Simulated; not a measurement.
# AuGd2Si4Al6, PBE: a self-consistent calculation at fixed positions

Program: an electronic-structure code (development build), plane waves with its own PAW datasets. The cell is disordered. It was generated, and needn't be a real material.

## Input

Lengths are in Å, energies in eV and positions fractional. Keys for the starting density, mixing and convergence are left out.

```yaml
crystal:
  lattice:
    - [6.423738, -1.081568, -0.950983]
    - [0.340773, 6.62292, 0.365798]
    - [0.759985, -0.601186, 6.378783]
  atoms:
    - { symbol: Au, position: [0.497929, 0.83916, 0.703] }
    - { symbol: Gd, position: [0.900871, 0.637817, 0.346396] }
    - { symbol: Gd, position: [0.379359, 0.437826, 0.414346] }
    - { symbol: Si, position: [0.139381, 0.622222, 0.756385] }
    - { symbol: Si, position: [0.327832, 0.878437, 0.332527] }
    - { symbol: Si, position: [0.794062, 0.663094, 0.883967] }
    - { symbol: Si, position: [0.007056, 0.349743, 0.996335] }
    - { symbol: Al, position: [0.036398, 0.096681, 0.297181] }
    - { symbol: Al, position: [0.679345, 0.120564, 0.450237] }
    - { symbol: Al, position: [0.635033, 0.931905, 0.093283] }
    - { symbol: Al, position: [0.948453, 0.980859, 0.69475] }
    - { symbol: Al, position: [0.254809, 0.079332, 0.960208] }
    - { symbol: Al, position: [0.651845, 0.291283, 0.816985] }
kpoints:
  mp_grid: { grid: [3, 3, 3], shift: [0.5, 0.5, 0.5] }
magnetization:
  spin_polarized: false
scf:
  occupations: { method: fermi_dirac }
  lower_state_search: "off"
hamiltonian:
  pseudopotentials: { kind: paw }
  xc: pbe
basis:
  ecutwfc: 420
```

## Result

- Free energy: -37567.4858 eV per cell, -2889.8066 eV per atom (its zero depends on the PAW datasets)
- Energy extrapolated to zero smearing: -37566.5812 eV per cell
- Valence electrons: 89
- k-points at the start of the run: 14
- Spin: not polarised

Electrons near each atom are the smooth valence density's integral over a sphere (radii in Å: Au 1.40, Gd 1.40, Si 1.40, Al 1.40). The spheres may overlap, only waves up to 11 Å⁻¹ are summed, and the values aren't ionic charges.

| Atom | Electrons |
|---|---|
| Au 1 | 17.94 |
| Gd 2 | 15.87 |
| Gd 3 | 15.84 |
| Si 4 | 3.21 |
| Si 5 | 3.27 |
| Si 6 | 3.39 |
| Si 7 | 3.26 |
| Al 8 | 2.20 |
| Al 9 | 2.23 |
| Al 10 | 2.12 |
| Al 11 | 2.07 |
| Al 12 | 2.01 |
| Al 13 | 2.02 |

Long-wave Fourier components of the smooth valence density, as its integral over the cell times exp(-iG·r), in electrons:

| h k l | d, Å | Re | Im |
|---|---|---|---|
| 0 1 0 | 6.588 | -10.2 | 20.2 |
| 1 0 0 | 6.533 | -10.7 | -0.79 |
| 0 0 1 | 6.448 | -22.0 | -1.54 |
| 1 -1 0 | 4.952 | -0.22 | 4.24 |
| 0 1 -1 | 4.689 | 18.3 | -22.7 |
| 1 0 -1 | 4.628 | 8.60 | 20.8 |
| 1 0 1 | 4.551 | 8.46 | -11.1 |
| 0 1 1 | 4.531 | 3.46 | 10.7 |
| 1 1 0 | 4.379 | -16.1 | 1.28 |
| 1 -1 1 | 3.952 | -23.7 | -12.4 |
| 1 -1 -1 | 3.902 | 11.0 | 11.6 |
| 1 1 -1 | 3.681 | -15.5 | -10.3 |
| 1 1 1 | 3.567 | 16.2 | -9.33 |
| 0 2 0 | 3.294 | 0.86 | 7.28 |

This state isn't known to be the ground state.
